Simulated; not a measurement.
# HgTiO3, a composed functional: a self-consistent calculation at fixed positions

Program: an electronic-structure code (development build), plane waves with its own PAW datasets. The cell is a known structure type with other elements put in, at an estimated volume. It was generated, and needn't be a real material.

## Input

Lengths are in Å, energies in eV and positions fractional. Keys for the starting density, mixing and convergence are left out.

```yaml
crystal:
  lattice:
    - [3.85387479, 0.0, 0.0]
    - [0.0, 4.05716753, 0.0]
    - [0.0, 0.0, 3.73344127]
  atoms:
    - { symbol: Hg, position: [0.0, 0.0, 0.0] }
    - { symbol: Ti, position: [0.5, 0.5, 0.5] }
    - { symbol: O, position: [0.5, 0.5, 0.0] }
    - { symbol: O, position: [0.5, 0.0, 0.5] }
    - { symbol: O, position: [0.0, 0.5, 0.5] }
kpoints:
  mp_grid: { grid: [5, 5, 5], shift: [0.5, 0.5, 0.0] }
magnetization:
  spin_polarized: false
scf:
  occupations: { method: fermi_dirac }
  lower_state_search: "off"
hamiltonian:
  pseudopotentials: { kind: paw }
  xc:
    exchange: { pbe: { weight: 1.0, kappa: 0.599, mu: 0.2359 } }
    correlation: pbesol
basis:
  ecutwfc: 420
```

## Result

- Free energy: -18057.9087 eV per cell, -3611.5817 eV per atom (its zero depends on the PAW datasets)
- Energy extrapolated to zero smearing: -18057.8960 eV per cell
- Valence electrons: 50
- k-points at the start of the run: 27
- Spin: not polarised

Electrons near each atom are the smooth valence density's integral over a sphere (radii in Å: Hg 1.40, Ti 1.40, O 0.95). The spheres may overlap, only waves up to 11 Å⁻¹ are summed, and the values aren't ionic charges.

| Atom | Electrons |
|---|---|
| Hg 1 | 18.24 |
| Ti 2 | 12.20 |
| O 3 | 5.74 |
| O 4 | 5.62 |
| O 5 | 5.69 |

Long-wave Fourier components of the smooth valence density, as the integral over the cell of the density times exp(-iG·r), in electrons:

| h k l | d, Å | Re | Im |
|---|---|---|---|
| 0 1 0 | 4.057 | 1.22 | 0.00 |
| 1 0 0 | 3.854 | 1.19 | 0.00 |
| 0 0 1 | 3.733 | 1.18 | 0.00 |
| 1 1 0 | 2.794 | 14.2 | 0.00 |
| 1 -1 0 | 2.794 | 14.2 | 0.00 |
| 0 1 1 | 2.747 | 14.0 | 0.00 |
| 0 1 -1 | 2.747 | 14.0 | 0.00 |
| 1 0 1 | 2.682 | 13.6 | 0.00 |
| 1 0 -1 | 2.682 | 13.6 | 0.00 |
| 1 1 1 | 2.237 | 14.2 | 0.00 |
| 1 1 -1 | 2.237 | 14.2 | 0.00 |
| 1 -1 1 | 2.237 | 14.2 | 0.00 |
| 1 -1 -1 | 2.237 | 14.2 | 0.00 |
| 0 2 0 | 2.029 | 22.2 | 0.00 |

This state isn't known to be the ground state.
